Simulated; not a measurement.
# Bi2Mg2Ca, a composed functional: a self-consistent calculation at fixed positions

Program: an electronic-structure code (development build), plane waves with its own PAW datasets. The cell is a known structure type with other elements put in, at an estimated volume. It was generated, and needn't be a real material.

## Input

Lengths are in Å, energies in eV and positions fractional. Keys for the starting density, mixing and convergence are left out.

```yaml
crystal:
  lattice:
    - [2.363883, 4.094362, 0.0]
    - [-2.363883, 4.094362, 0.0]
    - [0.0, 0.0, 7.996344]
  atoms:
    - { symbol: Bi, position: [0.3333, 0.3334, 0.2641] }
    - { symbol: Bi, position: [0.6667, 0.6666, 0.7359] }
    - { symbol: Mg, position: [0.3333, 0.3334, 0.6274] }
    - { symbol: Mg, position: [0.6667, 0.6666, 0.3726] }
    - { symbol: Ca, position: [0.0, 0.0, 0.0] }
kpoints:
  mp_grid: { grid: [3, 3, 1], shift: [0, 0, 0] }
magnetization:
  spin_polarized: false
scf:
  occupations: { method: fermi_dirac, width: 0.0159 }
hamiltonian:
  pseudopotentials: { kind: paw }
  xc: { preset: r2scan0, exx: 0.187 }
basis:
  ecutwfc: 500
```

## Result

The hybrid ran on the mesh above. Its free energy and density were then corrected to a 5×5×3 mesh, by adding the change that an r2SCAN run showed between the two meshes.

- Free energy: -30496.0976 eV per cell, -6099.2195 eV per atom (its zero depends on the PAW datasets)
- Valence electrons: 60
- k-points at the start of the run: 4
- Spin: not polarised

Electrons near each atom are the smooth valence density's integral over a sphere (radii in Å: Bi 1.40, Mg 1.40, Ca 1.40). The spheres may overlap, only waves up to 11 Å⁻¹ are summed, and the values aren't ionic charges.

| Atom | Electrons |
|---|---|
| Bi 1 | 13.09 |
| Bi 2 | 13.09 |
| Mg 3 | 8.88 |
| Mg 4 | 8.88 |
| Ca 5 | 8.24 |

Long-wave Fourier components of the smooth valence density, as its integral over the cell times exp(-iG·r), in electrons:

| h k l | d, Å | Re | Im |
|---|---|---|---|
| 0 0 1 | 7.996 | -6.50 | 0.00 |
| 0 1 0 | 4.094 | -11.6 | 0.00 |
| 1 0 0 | 4.094 | -11.6 | 0.00 |
| 1 1 0 | 4.094 | -11.6 | 0.00 |
| 0 0 2 | 3.998 | -14.1 | 0.00 |
| 0 1 1 | 3.644 | 5.41 | 0.00 |
| 0 1 -1 | 3.644 | 19.6 | 0.00 |
| 1 0 1 | 3.644 | 5.40 | 0.00 |
| 1 0 -1 | 3.644 | 19.6 | 0.00 |
| 1 1 1 | 3.644 | 19.6 | 0.00 |
| 1 1 -1 | 3.644 | 5.40 | 0.00 |
| 0 1 2 | 2.861 | 3.23 | 0.00 |
| 0 1 -2 | 2.861 | 22.6 | 0.00 |
| 1 0 2 | 2.861 | 3.22 | 0.00 |

This state isn't known to be the ground state.
